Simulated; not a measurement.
# Rb2Tl6Na, PBE with spin-orbit coupling: a self-consistent calculation at fixed positions

Program: an electronic-structure code (development build), plane waves with its own PAW datasets. The cell is a known structure type with other elements put in, at an estimated volume. It was generated, and needn't be a real material.

## Input

Lengths are in Å, energies in eV and positions fractional. Keys for the starting density, mixing and convergence are left out.

```yaml
crystal:
  lattice:
    - [0.0, 5.296501, 5.296501]
    - [5.296501, 0.0, 5.296501]
    - [5.296501, 5.296501, 0.0]
  atoms:
    - { symbol: Rb, position: [0.25, 0.25, 0.25] }
    - { symbol: Rb, position: [0.75, 0.75, 0.75] }
    - { symbol: Tl, position: [0.75979, 0.24021, 0.24021] }
    - { symbol: Tl, position: [0.24021, 0.75979, 0.24021] }
    - { symbol: Tl, position: [0.24021, 0.75979, 0.75979] }
    - { symbol: Tl, position: [0.75979, 0.24021, 0.75979] }
    - { symbol: Tl, position: [0.24021, 0.24021, 0.75979] }
    - { symbol: Tl, position: [0.75979, 0.75979, 0.24021] }
    - { symbol: Na, position: [0.0, 0.0, 0.0] }
kpoints:
  mp_grid: { grid: [3, 3, 3], shift: [0.0, 0.0, 0.0] }
magnetization:
  noncollinear: true
  spin_orbit: true
scf:
  occupations: { method: fermi_dirac }
hamiltonian:
  pseudopotentials: { kind: paw_fr }
  xc: pbe
basis:
  ecutwfc: 420
```

## Result

- Free energy: -76899.4848 eV per cell, -8544.3872 eV per atom (its zero depends on the PAW datasets)
- Energy extrapolated to zero smearing: -76899.3573 eV per cell
- Valence electrons: 105
- k-points at the start of the run: 4
- Spin: spinor wavefunctions, with every site's spin moment under 0.01 μB

Electrons near each atom are the smooth valence density's integral over a sphere (radii in Å: Rb 1.40, Tl 1.40, Na 1.40). The spheres may overlap, only waves up to 11 Å⁻¹ are summed, and the values aren't ionic charges.

| Atom | Electrons |
|---|---|
| Rb 1 | 7.48 |
| Rb 2 | 7.48 |
| Tl 3 | 11.29 |
| Tl 4 | 11.29 |
| Tl 5 | 11.29 |
| Tl 6 | 11.29 |
| Tl 7 | 11.29 |
| Tl 8 | 11.29 |
| Na 9 | 9.06 |

Long-wave Fourier components of the smooth valence density, as its integral over the cell times exp(-iG·r), in electrons:

| h k l | d, Å | Re | Im |
|---|---|---|---|
| 0 0 1 | 6.116 | 12.2 | 0.00 |
| 0 1 0 | 6.116 | 12.2 | 0.00 |
| 1 0 0 | 6.116 | 12.2 | 0.00 |
| 1 1 1 | 6.116 | 12.2 | 0.00 |
| 0 1 1 | 5.296 | 15.5 | 0.00 |
| 1 0 1 | 5.296 | 15.5 | 0.00 |
| 1 1 0 | 5.296 | 15.5 | 0.00 |
| 0 1 -1 | 3.745 | 1.06 | 0.00 |
| 1 0 -1 | 3.745 | 1.06 | 0.00 |
| 1 1 2 | 3.745 | 1.06 | 0.00 |
| 1 -1 0 | 3.745 | 1.06 | 0.00 |
| 1 2 1 | 3.745 | 1.06 | 0.00 |
| 2 1 1 | 3.745 | 1.06 | 0.00 |
| 0 2 1 | 3.194 | 5.83 | 0.00 |

This state isn't known to be the ground state.
